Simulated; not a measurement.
# K, r2SCAN: a self-consistent calculation at fixed positions

Program: an electronic-structure code (development build), plane waves with its own PAW datasets. The system is an isolated atom, molecule or cluster in a periodic box.

## Input

Lengths are in Å, energies in eV and positions fractional. Keys for the starting density, mixing and convergence are left out.

```yaml
crystal:
  lattice:
    - [9.847163, 0.0, 0.0]
    - [0.0, 10.115596, 0.0]
    - [0.0, 0.0, 9.763501]
  atoms:
    - { symbol: K, position: [0.41398, 0.496813, 0.960436] }
kpoints:
  mp_grid: { grid: [1, 1, 1], shift: [0.0, 0.0, 0.0] }
magnetization:
  spin_polarized: false
scf:
  occupations: { method: fermi_dirac, width: 0.0257 }
  lower_state_search: "off"
hamiltonian:
  pseudopotentials: { kind: paw }
  xc: r2scan
basis:
  ecutwfc: 500
```

## Result

- Free energy: -1541.5077 eV per cell, -1541.5077 eV per atom (its zero depends on the PAW datasets)
- Energy extrapolated to zero smearing: -1541.4898 eV per cell
- Valence electrons: 9
- k-points at the start of the run: 1
- Spin: not polarised

Electrons near each atom are the smooth valence density's integral over a sphere (radii in Å: K 1.40). The spheres may overlap, only waves up to 11 Å⁻¹ are summed, and the values aren't ionic charges.

| Atom | Electrons |
|---|---|
| K 1 | 7.78 |

Long-wave Fourier components of the smooth valence density, as its integral over the cell times exp(-iG·r), in electrons:

| h k l | d, Å | Re | Im |
|---|---|---|---|
| 0 1 0 | 10.116 | -8.19 | -0.16 |
| 1 0 0 | 9.847 | -6.98 | -4.19 |
| 0 0 1 | 9.764 | 7.88 | 2.00 |
| 1 1 0 | 7.056 | 6.44 | 4.04 |
| 1 -1 0 | 7.056 | 6.60 | 3.78 |
| 0 1 1 | 7.025 | -7.32 | -2.02 |
| 0 1 -1 | 7.025 | -7.40 | 1.72 |
| 1 0 1 | 6.933 | -5.33 | -5.37 |
| 1 0 -1 | 6.933 | -7.24 | -2.18 |
| 1 1 1 | 5.719 | 4.94 | 5.18 |
| 1 1 -1 | 5.719 | 6.81 | 2.20 |
| 1 -1 1 | 5.719 | 5.14 | 4.98 |
| 1 -1 -1 | 5.719 | 6.89 | 1.92 |
| 0 2 0 | 5.058 | 6.87 | 0.28 |

This state isn't known to be the ground state.
